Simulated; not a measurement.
# Se2Ag2Bi2, PBEsol: a self-consistent calculation at fixed positions

Program: an electronic-structure code (development build), plane waves with its own PAW datasets. The cell is a known structure type with other elements put in, at an estimated volume. It was generated, and needn't be a real material.

## Input

Lengths are in Å, energies in eV and positions fractional. Keys for the starting density, mixing and convergence are left out.

```yaml
crystal:
  lattice:
    - [4.720984, 0.0, 0.0]
    - [-2.360492, 4.088495, 0.0]
    - [0.0, 0.0, 8.716479]
  atoms:
    - { symbol: Se, position: [0.0, 0.0, 0.0] }
    - { symbol: Se, position: [0.0, 0.0, 0.5] }
    - { symbol: Ag, position: [0.3333, 0.6667, 0.25] }
    - { symbol: Ag, position: [0.6666, 0.3333, 0.75] }
    - { symbol: Bi, position: [0.3333, 0.6667, 0.75] }
    - { symbol: Bi, position: [0.6666, 0.3333, 0.25] }
kpoints:
  mp_grid: { grid: [5, 5, 2], shift: [0.0, 0.0, 0.5] }
magnetization:
  spin_polarized: false
scf:
  occupations: { method: fermi_dirac }
  lower_state_search: "off"
hamiltonian:
  pseudopotentials: { kind: paw }
  xc: pbesol
basis:
  ecutwfc: 420
```

## Result

- Free energy: -50374.5099 eV per cell, -8395.7516 eV per atom (its zero depends on the PAW datasets)
- Energy extrapolated to zero smearing: -50374.4412 eV per cell
- Valence electrons: 100
- k-points at the start of the run: 9
- Spin: not polarised

Electrons near each atom are the smooth valence density's integral over a sphere (radii in Å: Se 1.40, Ag 1.40, Bi 1.40). The spheres may overlap, only waves up to 11 Å⁻¹ are summed, and the values aren't ionic charges.

| Atom | Electrons |
|---|---|
| Se 1 | 14.67 |
| Se 2 | 14.67 |
| Ag 3 | 18.04 |
| Ag 4 | 18.04 |
| Bi 5 | 12.72 |
| Bi 6 | 12.72 |

Long-wave Fourier components of the smooth valence density, as its integral over the cell times exp(-iG·r), in electrons:

| h k l | d, Å | Re | Im |
|---|---|---|---|
| 0 0 2 | 4.358 | -26.0 | 0.00 |
| 0 1 0 | 4.088 | 0.35 | 0.00 |
| 1 0 0 | 4.088 | 0.34 | -0.01 |
| 1 -1 0 | 4.088 | 0.34 | -0.01 |
| 0 1 1 | 3.701 | 8.41 | 0.00 |
| 0 1 -1 | 3.701 | -8.41 | 0.00 |
| 1 0 1 | 3.701 | -8.41 | 0.00 |
| 1 0 -1 | 3.701 | 8.41 | 0.00 |
| 1 -1 1 | 3.701 | 8.41 | 0.00 |
| 1 -1 -1 | 3.701 | -8.41 | 0.00 |
| 0 1 2 | 2.982 | 41.9 | 0.00 |
| 0 1 -2 | 2.982 | 41.9 | 0.00 |
| 1 0 2 | 2.982 | 41.9 | 0.01 |
| 1 0 -2 | 2.982 | 41.9 | 0.01 |

This state isn't known to be the ground state.
